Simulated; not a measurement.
# BP, PBEsol: a self-consistent calculation at fixed positions

Program: an electronic-structure code (development build), plane waves with its own PAW datasets. The cell is a known structure type with other elements put in, at an estimated volume. It was generated, and needn't be a real material.

## Input

Lengths are in Å, energies in eV and positions fractional. Keys for the starting density, mixing and convergence are left out.

```yaml
crystal:
  lattice:
    - [0.0, 2.40328, 2.40328]
    - [2.40328, 0.0, 2.40328]
    - [2.40328, 2.40328, 0.0]
  atoms:
    - { symbol: B, position: [0.0, 0.0, 0.0] }
    - { symbol: P, position: [0.25, 0.25, 0.25] }
kpoints:
  mp_grid: { grid: [6, 6, 6], shift: [0.0, 0.0, 0.0] }
magnetization:
  spin_polarized: false
scf:
  occupations: { method: methfessel_paxton, width: 0.1165 }
  lower_state_search: "off"
hamiltonian:
  pseudopotentials: { kind: paw }
  xc: pbesol
basis:
  ecutwfc: 420
```

## Result

- Free energy: -893.2027 eV per cell, -446.6014 eV per atom (its zero depends on the PAW datasets)
- Energy extrapolated to zero smearing: -893.2027 eV per cell
- Valence electrons: 8
- k-points at the start of the run: 16
- Spin: not polarised

Electrons near each atom are the smooth valence density's integral over a sphere (radii in Å: B 1.15, P 1.39). The spheres may overlap, only waves up to 11 Å⁻¹ are summed, and the values aren't ionic charges.

| Atom | Electrons |
|---|---|
| B 1 | 2.86 |
| P 2 | 4.79 |

Long-wave Fourier components of the smooth valence density, as its integral over the cell times exp(-iG·r), in electrons:

| h k l | d, Å | Re | Im |
|---|---|---|---|
| 0 0 1 | 2.775 | 1.23 | -1.45 |
| 0 1 0 | 2.775 | 1.23 | -1.45 |
| 1 0 0 | 2.775 | 1.23 | -1.45 |
| 1 1 1 | 2.775 | 1.23 | 1.45 |
| 0 1 1 | 2.403 | -0.07 | 0.00 |
| 1 0 1 | 2.403 | -0.07 | 0.00 |
| 1 1 0 | 2.403 | -0.07 | 0.00 |
| 0 1 -1 | 1.699 | 0.14 | 0.00 |
| 1 0 -1 | 1.699 | 0.14 | 0.00 |
| 1 1 2 | 1.699 | 0.14 | 0.00 |
| 1 2 1 | 1.699 | 0.14 | 0.00 |
| 1 -1 0 | 1.699 | 0.14 | 0.00 |
| 2 1 1 | 1.699 | 0.14 | 0.00 |
| 1 1 -1 | 1.449 | -0.06 | 0.24 |

This state isn't known to be the ground state.
